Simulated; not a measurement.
# CaB6, a composed functional: a self-consistent calculation at fixed positions

Program: an electronic-structure code (development build), plane waves with its own PAW datasets. The cell matches entry 1011310 of the Crystallography Open Database, at 1.024 times its volume per atom.

## Input

Lengths are in Å, energies in eV and positions fractional. Keys for the starting density, mixing and convergence are left out.

```yaml
crystal:
  lattice:
    - [4.177774, 0.0, 0.0]
    - [0.0, 4.177774, 0.0]
    - [0.0, 0.0, 4.177774]
  atoms:
    - { symbol: Ca, position: [0.5, 0.5, 0.5] }
    - { symbol: B, position: [0.0, 0.0, 0.293] }
    - { symbol: B, position: [0.0, 0.0, 0.707] }
    - { symbol: B, position: [0.293, 0.0, 0.0] }
    - { symbol: B, position: [0.707, 0.0, 0.0] }
    - { symbol: B, position: [0.0, 0.293, 0.0] }
    - { symbol: B, position: [0.0, 0.707, 0.0] }
kpoints:
  mp_grid: { grid: [3, 3, 3], shift: [0, 0, 0] }
magnetization:
  spin_polarized: false
scf:
  occupations: { method: gaussian, width: 0.0597 }
hamiltonian:
  pseudopotentials: { kind: paw }
  xc:
    exchange: pbe
    correlation: pbe
    exx: { coeff: 0.173, omega: 0.232 }
basis:
  ecutwfc: 420
```

## Result

The hybrid ran on the mesh above. Its free energy and density were then corrected to a 4×4×4 mesh, by adding the change that a PBE run showed between the two meshes.

- Free energy: -2756.2266 eV per cell, -393.7467 eV per atom (its zero depends on the PAW datasets)
- Valence electrons: 28
- k-points at the start of the run: 4
- Spin: not polarised

Electrons near each atom are the smooth valence density's integral over a sphere (radii in Å: Ca 1.40, B 1.15). The spheres may overlap, only waves up to 11 Å⁻¹ are summed, and the values aren't ionic charges.

| Atom | Electrons |
|---|---|
| Ca 1 | 8.30 |
| B 2 | 3.59 |
| B 3 | 3.59 |
| B 4 | 3.59 |
| B 5 | 3.59 |
| B 6 | 3.59 |
| B 7 | 3.59 |

Long-wave Fourier components of the smooth valence density, as its integral over the cell times exp(-iG·r), in electrons:

| h k l | d, Å | Re | Im |
|---|---|---|---|
| 0 0 1 | 4.178 | 0.20 | 0.00 |
| 0 1 0 | 4.178 | 0.20 | 0.00 |
| 1 0 0 | 4.178 | 0.20 | 0.00 |
| 0 1 1 | 2.954 | 6.77 | 0.00 |
| 0 1 -1 | 2.954 | 6.77 | 0.00 |
| 1 0 1 | 2.954 | 6.77 | 0.00 |
| 1 0 -1 | 2.954 | 6.77 | 0.00 |
| 1 1 0 | 2.954 | 6.77 | 0.00 |
| 1 -1 0 | 2.954 | 6.77 | 0.00 |
| 1 1 1 | 2.412 | -6.12 | 0.00 |
| 1 1 -1 | 2.412 | -6.12 | 0.00 |
| 1 -1 1 | 2.412 | -6.12 | 0.00 |
| 1 -1 -1 | 2.412 | -6.12 | 0.00 |
| 0 0 2 | 2.089 | 5.19 | 0.00 |

This state isn't known to be the ground state.
